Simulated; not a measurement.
# LaAu, r2SCAN: a self-consistent calculation at fixed positions

Program: an electronic-structure code (development build), plane waves with its own PAW datasets. The cell is a known structure type with other elements put in, at an estimated volume. It was generated, and needn't be a real material.

## Input

Lengths are in Å, energies in eV and positions fractional. Keys for the starting density, mixing and convergence are left out.

```yaml
crystal:
  lattice:
    - [3.665141, 0.0, 0.0]
    - [0.0, 3.665141, 0.0]
    - [0.0, 0.0, 3.665141]
  atoms:
    - { symbol: La, position: [0.5, 0.5, 0.5] }
    - { symbol: Au, position: [0.0, 0.0, 0.0] }
kpoints:
  mp_grid: { grid: [5, 5, 5], shift: [0.0, 0.0, 0.0] }
magnetization:
  spin_polarized: false
scf:
  occupations: { method: fermi_dirac }
  lower_state_search: "off"
hamiltonian:
  pseudopotentials: { kind: paw }
  xc: r2scan
basis:
  ecutwfc: 500
```

## Result

- Free energy: -19429.7936 eV per cell, -9714.8968 eV per atom (its zero depends on the PAW datasets)
- Energy extrapolated to zero smearing: -19429.7717 eV per cell
- Valence electrons: 30
- k-points at the start of the run: 10
- Spin: not polarised

Electrons near each atom are the smooth valence density's integral over a sphere (radii in Å: La 1.40, Au 1.40). The spheres may overlap, only waves up to 11 Å⁻¹ are summed, and the values aren't ionic charges.

| Atom | Electrons |
|---|---|
| La 1 | 8.24 |
| Au 2 | 17.98 |

Long-wave Fourier components of the smooth valence density, as the integral over the cell of the density times exp(-iG·r), in electrons:

| h k l | d, Å | Re | Im |
|---|---|---|---|
| 0 0 1 | 3.665 | 8.37 | 0.00 |
| 0 1 0 | 3.665 | 8.37 | 0.00 |
| 1 0 0 | 3.665 | 8.37 | 0.00 |
| 0 1 1 | 2.592 | 13.1 | 0.00 |
| 0 1 -1 | 2.592 | 13.1 | 0.00 |
| 1 0 1 | 2.592 | 13.1 | 0.00 |
| 1 0 -1 | 2.592 | 13.1 | 0.00 |
| 1 1 0 | 2.592 | 13.1 | 0.00 |
| 1 -1 0 | 2.592 | 13.1 | 0.00 |
| 1 1 1 | 2.116 | 5.80 | 0.00 |
| 1 1 -1 | 2.116 | 5.80 | 0.00 |
| 1 -1 1 | 2.116 | 5.80 | 0.00 |
| 1 -1 -1 | 2.116 | 5.80 | 0.00 |
| 0 0 2 | 1.833 | 6.87 | 0.00 |

This state isn't known to be the ground state.
